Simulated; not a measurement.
# P8Ba6, a composed functional: a self-consistent calculation at fixed positions

Program: an electronic-structure code (development build), plane waves with its own PAW datasets. The cell matches entry 1537252 of the Crystallography Open Database, at 0.978 times its volume per atom.

## Input

Lengths are in Å, energies in eV and positions fractional. Keys for the starting density, mixing and convergence are left out.

```yaml
crystal:
  lattice:
    - [-7.371103, 0.0, 3.052474]
    - [0.0, 0.0, 6.104947]
    - [0.0, 9.051204, 3.052474]
  atoms:
    - { symbol: P, position: [0.3066, 0.4442, 0.8478] }
    - { symbol: P, position: [0.6934, 0.5986, 0.1522] }
    - { symbol: P, position: [0.1934, 0.0008, 0.3478] }
    - { symbol: P, position: [0.8066, 0.542, 0.6522] }
    - { symbol: P, position: [0.8436, 0.8223, 0.0048] }
    - { symbol: P, position: [0.1564, 0.6707, 0.9952] }
    - { symbol: P, position: [0.6564, 0.9159, 0.5048] }
    - { symbol: P, position: [0.3436, 0.0771, 0.4952] }
    - { symbol: Ba, position: [0.50936, 0.16984, 0.16252] }
    - { symbol: Ba, position: [0.49064, 0.84172, 0.83748] }
    - { symbol: Ba, position: [0.99064, 0.9292, 0.66252] }
    - { symbol: Ba, position: [0.00936, 0.58236, 0.33748] }
    - { symbol: Ba, position: [0.0, 0.25, 0.0] }
    - { symbol: Ba, position: [0.5, 0.5, 0.5] }
kpoints:
  mp_grid: { grid: [3, 4, 2], shift: [0.5, 0.0, 0.5] }
magnetization:
  spin_polarized: false
scf:
  occupations: { method: fermi_dirac }
  lower_state_search: "off"
hamiltonian:
  pseudopotentials: { kind: paw }
  xc: { exchange: r2scan, correlation: pbesol }
basis:
  ecutwfc: 500
```

## Result

- Free energy: -41958.1082 eV per cell, -2997.0077 eV per atom (its zero depends on the PAW datasets)
- Energy extrapolated to zero smearing: -41958.1069 eV per cell
- Valence electrons: 100
- k-points at the start of the run: 12
- Spin: not polarised

Electrons near each atom are the smooth valence density's integral over a sphere (radii in Å: P 1.39, Ba 1.40). The spheres may overlap, only waves up to 11 Å⁻¹ are summed, and the values aren't ionic charges.

| Atom | Electrons |
|---|---|
| P 1 | 4.63 |
| P 2 | 4.63 |
| P 3 | 4.63 |
| P 4 | 4.62 |
| P 5 | 4.72 |
| P 6 | 4.72 |
| P 7 | 4.72 |
| P 8 | 4.72 |
| Ba 9 | 7.40 |
| Ba 10 | 7.40 |
| Ba 11 | 7.40 |
| Ba 12 | 7.40 |
| Ba 13 | 7.40 |
| Ba 14 | 7.40 |

Long-wave Fourier components of the smooth valence density, as its integral over the cell times exp(-iG·r), in electrons:

| h k l | d, Å | Re | Im |
|---|---|---|---|
| 1 0 1 | 5.716 | 4.68 | 0.00 |
| 1 0 -1 | 5.716 | 4.68 | 0.00 |
| 0 1 1 | 5.385 | -7.91 | 0.16 |
| 0 1 0 | 5.385 | 0.16 | 7.91 |
| 1 1 0 | 5.385 | -7.91 | 0.16 |
| 1 1 1 | 5.385 | 0.16 | 7.91 |
| 0 0 2 | 4.526 | 9.55 | 0.00 |
| 0 1 2 | 4.120 | -5.91 | -5.76 |
| 0 1 -1 | 4.120 | 5.76 | -5.91 |
| 1 1 2 | 4.120 | 5.76 | -5.91 |
| 1 1 -1 | 4.120 | -5.91 | -5.76 |
| 1 0 2 | 3.857 | 11.4 | 0.00 |
| 1 0 -2 | 3.857 | -11.4 | 0.00 |
| 1 -1 -1 | 3.745 | 4.56 | 3.72 |

This state isn't known to be the ground state.
